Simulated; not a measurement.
# OsF6K, PBE with spin-orbit coupling: a self-consistent calculation at fixed positions

Program: an electronic-structure code (development build), plane waves with its own PAW datasets. The cell is strained, with displaced atoms. It was generated, and needn't be a real material.

## Input

Lengths are in Å, energies in eV and positions fractional. Keys for the starting density, mixing and convergence are left out.

```yaml
crystal:
  lattice:
    - [5.03975, 0.063195, -0.066048]
    - [-0.567203, 4.99052, 0.042009]
    - [-0.703717, -0.688461, 4.928158]
  atoms:
    - { symbol: Os, position: [0.996762, 0.010807, 0.975572] }
    - { symbol: F, position: [0.7551, 0.801446, 0.067587] }
    - { symbol: F, position: [0.118042, 0.714138, 0.788898] }
    - { symbol: F, position: [0.770148, 0.08075, 0.731975] }
    - { symbol: F, position: [0.276792, 0.211904, 0.859221] }
    - { symbol: F, position: [0.905292, 0.288693, 0.230799] }
    - { symbol: F, position: [0.16902, 0.884519, 0.230678] }
    - { symbol: K, position: [0.489803, 0.528063, 0.544741] }
kpoints:
  mp_grid: { grid: [4, 4, 4], shift: [0.5, 0.5, 0.0] }
magnetization:
  noncollinear: true
  spin_orbit: true
scf:
  occupations: { method: fermi_dirac, width: 0.0562 }
hamiltonian:
  pseudopotentials: { kind: paw_fr }
  xc: pbe
basis:
  ecutwfc: 420
```

## Result

- Free energy: -17797.7412 eV per cell, -2224.7177 eV per atom (its zero depends on the PAW datasets)
- Energy extrapolated to zero smearing: -17797.7016 eV per cell
- Valence electrons: 67
- k-points at the start of the run: 32
- Spin: spinor wavefunctions, with every site's spin moment under 0.01 μB

Electrons near each atom are the smooth valence density's integral over a sphere (radii in Å: Os 1.40, F 0.96, K 1.40). The spheres may overlap, only waves up to 11 Å⁻¹ are summed, and the values aren't ionic charges.

| Atom | Electrons |
|---|---|
| Os 1 | 18.04 |
| F 2 | 6.96 |
| F 3 | 6.77 |
| F 4 | 6.99 |
| F 5 | 6.77 |
| F 6 | 6.72 |
| F 7 | 6.97 |
| K 8 | 7.80 |

Long-wave Fourier components of the smooth valence density, as the integral over the cell of the density times exp(-iG·r), in electrons:

| h k l | d, Å | Re | Im |
|---|---|---|---|
| 0 1 0 | 4.955 | 16.4 | 1.36 |
| 1 0 0 | 4.944 | 18.6 | -0.16 |
| 0 0 1 | 4.923 | 17.9 | 5.97 |
| 1 0 -1 | 3.824 | 14.3 | 4.14 |
| 0 1 -1 | 3.744 | 16.2 | 0.10 |
| 1 -1 0 | 3.731 | 14.6 | 2.00 |
| 1 1 0 | 3.307 | 17.5 | 2.79 |
| 0 1 1 | 3.286 | 18.4 | 2.39 |
| 1 0 1 | 3.228 | 19.1 | -3.14 |
| 1 1 -1 | 3.039 | 11.5 | 1.97 |
| 1 -1 -1 | 3.016 | 12.2 | -5.14 |
| 1 -1 1 | 2.933 | 8.64 | 1.42 |
| 1 1 1 | 2.523 | -16.2 | 0.64 |
| 0 2 0 | 2.478 | -2.72 | -0.85 |

A later search on this cell and these settings reached a state 41 meV per atom lower, so the state above isn't the ground state.
